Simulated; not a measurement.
# Na2F2, PBE: a self-consistent calculation at fixed positions

Program: an electronic-structure code (development build), plane waves with its own PAW datasets. The cell is strained, with displaced atoms. It was generated, and needn't be a real material.

## Input

Lengths are in Å, energies in eV and positions fractional. Keys for the starting density, mixing and convergence are left out.

```yaml
crystal:
  lattice:
    - [-2.362636, -0.035409, 2.324699]
    - [2.315904, 0.002895, 2.277967]
    - [0.038305, 4.707694, -0.032514]
  atoms:
    - { symbol: Na, position: [0.993245, 0.987834, 0.991619] }
    - { symbol: Na, position: [0.493036, 0.513212, 0.507928] }
    - { symbol: F, position: [0.011358, 0.993576, 0.51001] }
    - { symbol: F, position: [0.50574, 0.500973, 0.006447] }
kpoints:
  mp_grid: { grid: [5, 6, 4], shift: [0.5, 0.5, 0.5] }
magnetization:
  spin_polarized: false
scf:
  occupations: { method: fermi_dirac }
  lower_state_search: "off"
hamiltonian:
  pseudopotentials: { kind: paw }
  xc: pbe
basis:
  ecutwfc: 420
```

## Result

- Free energy: -4594.8262 eV per cell, -1148.7066 eV per atom (its zero depends on the PAW datasets)
- Energy extrapolated to zero smearing: -4594.8262 eV per cell
- Valence electrons: 32
- k-points at the start of the run: 60
- Spin: not polarised

Electrons near each atom are the smooth valence density's integral over a sphere (radii in Å: Na 1.40, F 0.96). The spheres may overlap, only waves up to 11 Å⁻¹ are summed, and the values aren't ionic charges.

| Atom | Electrons |
|---|---|
| Na 1 | 8.44 |
| Na 2 | 8.44 |
| F 3 | 6.72 |
| F 4 | 6.72 |

Long-wave Fourier components of the smooth valence density, as its integral over the cell times exp(-iG·r), in electrons:

| h k l | d, Å | Re | Im |
|---|---|---|---|
| 0 0 1 | 4.707 | 0.01 | 0.93 |
| 1 0 0 | 3.313 | -0.01 | -0.22 |
| 0 1 0 | 3.248 | 0.00 | 1.37 |
| 1 0 -1 | 2.737 | 2.26 | 0.56 |
| 1 0 1 | 2.683 | 2.35 | 1.67 |
| 0 1 1 | 2.675 | 2.22 | 0.34 |
| 0 1 -1 | 2.671 | 2.35 | -0.78 |
| 0 0 2 | 2.353 | 21.2 | -0.94 |
| 1 -1 0 | 2.339 | 21.1 | -0.12 |
| 1 1 0 | 2.301 | 20.9 | 0.13 |
| 1 -1 -1 | 2.108 | 0.07 | -1.21 |
| 1 -1 1 | 2.081 | 0.07 | 0.12 |
| 1 1 -1 | 2.078 | -0.01 | 0.16 |
| 1 1 1 | 2.056 | -0.06 | 1.46 |

This state isn't known to be the ground state.
